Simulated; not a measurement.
# F6Cs2Ni, PBE: a self-consistent calculation at fixed positions

Program: an electronic-structure code (development build), plane waves with its own PAW datasets. The cell is a known structure type with other elements put in, then strained and with its atoms displaced. It was generated, and needn't be a real material.

## Input

Lengths are in Å, energies in eV and positions fractional. Keys for the starting density, mixing and convergence are left out.

```yaml
crystal:
  lattice:
    - [0.038967, 4.376474, 4.335587]
    - [4.36949, 0.000134, 4.37442]
    - [4.219389, 4.265207, 0.150234]
  atoms:
    - { symbol: F, position: [0.810592, 0.19736, 0.182768] }
    - { symbol: F, position: [0.198853, 0.808243, 0.194236] }
    - { symbol: F, position: [0.19346, 0.8321, 0.80185] }
    - { symbol: F, position: [0.803068, 0.199897, 0.800865] }
    - { symbol: F, position: [0.184247, 0.18732, 0.815303] }
    - { symbol: F, position: [0.799017, 0.805997, 0.202837] }
    - { symbol: Cs, position: [0.254608, 0.259248, 0.24552] }
    - { symbol: Cs, position: [0.749379, 0.75749, 0.735582] }
    - { symbol: Ni, position: [0.994807, 0.009108, 0.989754] }
kpoints:
  mp_grid: { grid: [4, 4, 4], shift: [0.5, 0.5, 0.0] }
magnetization:
  spin_polarized: true
scf:
  occupations: { method: cold, width: 0.0102 }
hamiltonian:
  pseudopotentials: { kind: paw }
  xc: pbe
basis:
  ecutwfc: 420
```

## Result

- Free energy: -22031.8842 eV per cell, -2447.9871 eV per atom (its zero depends on the PAW datasets)
- Energy extrapolated to zero smearing: -22031.8842 eV per cell
- Valence electrons: 78
- k-points at the start of the run: 32
- Spin: collinear, with every site's spin moment under 0.01 μB

Electrons near each atom are the smooth valence density's integral over a sphere (radii in Å: F 0.96, Cs 1.40, Ni 1.38). The spheres may overlap, only waves up to 11 Å⁻¹ are summed, and the values aren't ionic charges.

| Atom | Electrons |
|---|---|
| F 1 | 6.84 |
| F 2 | 6.73 |
| F 3 | 6.91 |
| F 4 | 6.80 |
| F 5 | 6.88 |
| F 6 | 6.77 |
| Cs 7 | 6.73 |
| Cs 8 | 6.73 |
| Ni 9 | 23.05 |

Long-wave Fourier components of the smooth valence density, as the integral over the cell of the density times exp(-iG·r), in electrons:

| h k l | d, Å | Re | Im |
|---|---|---|---|
| 1 1 1 | 5.027 | 30.6 | 0.31 |
| 0 1 0 | 5.027 | 30.0 | -1.35 |
| 1 0 0 | 4.965 | 28.8 | 0.69 |
| 0 0 1 | 4.797 | 28.5 | 0.94 |
| 1 0 1 | 4.319 | 20.0 | 1.29 |
| 1 1 0 | 4.276 | 20.6 | -2.10 |
| 0 1 1 | 4.271 | 21.2 | -0.15 |
| 1 2 1 | 3.091 | 15.5 | -0.28 |
| 2 1 1 | 3.080 | 13.7 | -0.28 |
| 1 -1 0 | 3.078 | 14.2 | 1.01 |
| 0 1 -1 | 2.998 | 13.2 | -4.09 |
| 1 1 2 | 2.997 | 13.7 | 1.33 |
| 1 0 -1 | 2.956 | 13.6 | -1.47 |
| 2 0 1 | 2.627 | 11.3 | 1.85 |

This state isn't known to be the ground state.
